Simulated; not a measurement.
# CdSiS2, a composed functional: a self-consistent calculation at fixed positions

Program: an electronic-structure code (development build), plane waves with its own PAW datasets. The cell is a known structure type with other elements put in, then strained and with its atoms displaced. It was generated, and needn't be a real material.

## Input

Lengths are in Å, energies in eV and positions fractional. Keys for the starting density, mixing and convergence are left out.

```yaml
crystal:
  lattice:
    - [1.741596, 2.920005, -0.012914]
    - [-1.629652, 2.855374, 0.001323]
    - [-0.026599, -0.012503, 6.125839]
  atoms:
    - { symbol: Cd, position: [0.994268, 0.023715, 0.012863] }
    - { symbol: Si, position: [0.017363, 0.999773, 0.49105] }
    - { symbol: S, position: [0.306643, 0.398986, 0.214564] }
    - { symbol: S, position: [0.689696, 0.626701, 0.74762] }
kpoints:
  mp_grid: { grid: [6, 6, 3], shift: [0.0, 0.0, 0.5] }
magnetization:
  spin_polarized: false
scf:
  occupations: { method: gaussian, width: 0.0405 }
  lower_state_search: "off"
hamiltonian:
  pseudopotentials: { kind: paw }
  xc: { exchange: pbe, correlation: pbe }
basis:
  ecutwfc: 420
```

## Result

- Free energy: -10691.9613 eV per cell, -2672.9903 eV per atom (its zero depends on the PAW datasets)
- Energy extrapolated to zero smearing: -10691.9605 eV per cell
- Valence electrons: 36
- k-points at the start of the run: 56
- Spin: not polarised

Electrons near each atom are the smooth valence density's integral over a sphere (radii in Å: Cd 1.40, Si 1.40, S 1.32). The spheres may overlap, only waves up to 11 Å⁻¹ are summed, and the values aren't ionic charges.

| Atom | Electrons |
|---|---|
| Cd 1 | 19.48 |
| Si 2 | 3.27 |
| S 3 | 5.87 |
| S 4 | 5.60 |

Long-wave Fourier components of the smooth valence density, as its integral over the cell times exp(-iG·r), in electrons:

| h k l | d, Å | Re | Im |
|---|---|---|---|
| 0 0 1 | 6.126 | 15.9 | -1.49 |
| 0 0 2 | 3.063 | 9.30 | -3.33 |
| 1 0 0 | 2.960 | 12.4 | 0.35 |
| 1 1 0 | 2.886 | 12.2 | -1.44 |
| 0 1 0 | 2.862 | 10.1 | -1.65 |
| 1 0 -1 | 2.675 | 15.4 | 1.14 |
| 1 0 1 | 2.655 | 7.58 | -1.07 |
| 1 1 -1 | 2.615 | 7.65 | 0.46 |
| 1 1 1 | 2.607 | 14.9 | -2.12 |
| 0 1 1 | 2.598 | 8.22 | -2.89 |
| 0 1 -1 | 2.588 | 13.6 | -1.24 |
| 1 0 -2 | 2.139 | 11.2 | 1.67 |
| 1 0 2 | 2.119 | 10.3 | -1.13 |
| 1 1 -2 | 2.104 | 10.2 | 0.34 |

This state isn't known to be the ground state.
